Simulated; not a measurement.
# K2NaCrF6, PBE: a self-consistent calculation at fixed positions

Program: an electronic-structure code (development build), plane waves with its own PAW datasets. The cell is a known structure type with other elements put in, then strained and with its atoms displaced. It was generated, and needn't be a real material.

## Input

Lengths are in Å, energies in eV and positions fractional. Keys for the starting density, mixing and convergence are left out.

```yaml
crystal:
  lattice:
    - [-0.089537, 3.888359, 4.142455]
    - [4.085207, 0.04293, 4.009988]
    - [4.163806, 3.83449, -0.035669]
  atoms:
    - { symbol: K, position: [0.228209, 0.279928, 0.243574] }
    - { symbol: K, position: [0.717254, 0.772621, 0.764012] }
    - { symbol: Na, position: [0.520146, 0.487285, 0.49003] }
    - { symbol: Cr, position: [0.068241, 0.957005, 0.996943] }
    - { symbol: F, position: [0.771576, 0.249882, 0.212136] }
    - { symbol: F, position: [0.255532, 0.774286, 0.229818] }
    - { symbol: F, position: [0.191494, 0.823574, 0.745791] }
    - { symbol: F, position: [0.751251, 0.229367, 0.797487] }
    - { symbol: F, position: [0.279962, 0.204017, 0.763617] }
    - { symbol: F, position: [0.779177, 0.753399, 0.225981] }
kpoints:
  mp_grid: { grid: [4, 4, 4], shift: [0.0, 0.5, 0.5] }
magnetization:
  spin_polarized: false
scf:
  occupations: { method: fermi_dirac }
  lower_state_search: "off"
hamiltonian:
  pseudopotentials: { kind: paw }
  xc: pbe
basis:
  ecutwfc: 420
```

## Result

- Free energy: -12797.0289 eV per cell, -1279.7029 eV per atom (its zero depends on the PAW datasets)
- Energy extrapolated to zero smearing: -12796.8420 eV per cell
- Valence electrons: 83
- k-points at the start of the run: 32
- Spin: not polarised

Electrons near each atom are the smooth valence density's integral over a sphere (radii in Å: K 1.40, Na 1.40, Cr 1.40, F 0.96). The spheres may overlap, only waves up to 11 Å⁻¹ are summed, and the values aren't ionic charges.

| Atom | Electrons |
|---|---|
| K 1 | 7.86 |
| K 2 | 7.88 |
| Na 3 | 8.83 |
| Cr 4 | 15.62 |
| F 5 | 6.71 |
| F 6 | 6.88 |
| F 7 | 6.82 |
| F 8 | 6.73 |
| F 9 | 6.76 |
| F 10 | 6.72 |

Long-wave Fourier components of the smooth valence density, as its integral over the cell times exp(-iG·r), in electrons:

| h k l | d, Å | Re | Im |
|---|---|---|---|
| 1 0 0 | 4.753 | 5.27 | -3.19 |
| 0 0 1 | 4.665 | 10.2 | -0.30 |
| 1 1 1 | 4.623 | 5.77 | -1.72 |
| 0 1 0 | 4.554 | 9.54 | 1.82 |
| 0 1 1 | 4.167 | 18.3 | 8.61 |
| 1 1 0 | 4.091 | 17.7 | -3.32 |
| 1 0 1 | 3.839 | 16.8 | -4.10 |
| 1 0 -1 | 2.980 | 14.4 | -0.08 |
| 1 2 1 | 2.861 | 15.1 | -0.38 |
| 2 1 1 | 2.834 | 12.9 | 0.96 |
| 1 -1 0 | 2.826 | 12.7 | -10.4 |
| 1 1 2 | 2.821 | 15.1 | -0.28 |
| 0 1 -1 | 2.766 | 14.0 | -4.48 |
| 1 -1 -1 | 2.524 | -5.77 | -4.71 |

This state isn't known to be the ground state.
